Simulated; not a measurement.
# H8Ca4, a composed functional: a self-consistent calculation at fixed positions

Program: an electronic-structure code (development build), plane waves with its own PAW datasets. The cell is a crystal's, with a point defect. It was generated, and needn't be a real material.

## Input

Lengths are in Å, energies in eV and positions fractional. Keys for the starting density, mixing and convergence are left out.

```yaml
crystal:
  lattice:
    - [5.890881, 0.001334, -0.016753]
    - [0.000805, 3.550548, 0.002135]
    - [-0.019177, 0.00405, 6.788507]
  atoms:
    - { symbol: H, position: [0.252453, 0.265496, 0.377639] }
    - { symbol: Ca, position: [0.268444, 0.7304, 0.89375] }
    - { symbol: Ca, position: [0.751844, 0.211229, 0.104917] }
    - { symbol: Ca, position: [0.698197, 0.781848, 0.59145] }
    - { symbol: H, position: [0.115108, 0.220681, 0.065648] }
    - { symbol: H, position: [0.361628, 0.705043, 0.554508] }
    - { symbol: H, position: [0.652202, 0.249101, 0.442469] }
    - { symbol: H, position: [0.876282, 0.710222, 0.934567] }
    - { symbol: H, position: [0.001838, 0.287585, 0.685933] }
    - { symbol: Ca, position: [0.456734, 0.771918, 0.18761] }
    - { symbol: H, position: [0.527781, 0.20037, 0.83142] }
    - { symbol: H, position: [0.960313, 0.774238, 0.320381] }
kpoints:
  mp_grid: { grid: [3, 5, 3], shift: [0.0, 0.0, 0.5] }
magnetization:
  spin_polarized: false
scf:
  occupations: { method: fermi_dirac }
  lower_state_search: "off"
hamiltonian:
  pseudopotentials: { kind: paw }
  xc: { exchange: r2scan, correlation: pbe }
basis:
  ecutwfc: 500
```

## Result

- Free energy: -7411.7459 eV per cell, -617.6455 eV per atom (its zero depends on the PAW datasets)
- Energy extrapolated to zero smearing: -7411.7335 eV per cell
- Valence electrons: 48
- k-points at the start of the run: 23
- Spin: not polarised

Electrons near each atom are the smooth valence density's integral over a sphere (radii in Å: H 0.66, Ca 1.40). The spheres may overlap, only waves up to 11 Å⁻¹ are summed, and the values aren't ionic charges.

| Atom | Electrons |
|---|---|
| H 1 | 0.52 |
| Ca 2 | 8.60 |
| Ca 3 | 8.69 |
| Ca 4 | 8.56 |
| H 5 | 0.65 |
| H 6 | 0.64 |
| H 7 | 0.69 |
| H 8 | 0.64 |
| H 9 | 0.58 |
| Ca 10 | 8.76 |
| H 11 | 0.65 |
| H 12 | 0.57 |

Long-wave Fourier components of the smooth valence density, as the integral over the cell of the density times exp(-iG·r), in electrons:

| h k l | d, Å | Re | Im |
|---|---|---|---|
| 0 0 1 | 6.788 | 8.36 | -3.07 |
| 1 0 0 | 5.891 | -10.1 | 5.11 |
| 1 0 -1 | 4.462 | -2.96 | -9.72 |
| 1 0 1 | 4.437 | 2.70 | -1.86 |
| 0 1 0 | 3.550 | 2.78 | 10.8 |
| 0 0 2 | 3.394 | 2.16 | -8.44 |
| 0 1 1 | 3.148 | -4.28 | -4.07 |
| 0 1 -1 | 3.145 | 4.82 | -0.73 |
| 1 1 0 | 3.042 | 5.36 | -4.20 |
| 1 -1 0 | 3.040 | -7.85 | 10.2 |
| 1 0 -2 | 2.948 | -10.9 | -0.96 |
| 2 0 0 | 2.945 | -9.52 | 1.28 |
| 1 0 2 | 2.934 | 15.5 | 7.17 |
| 1 -1 -1 | 2.779 | -13.8 | -2.20 |

This state isn't known to be the ground state.
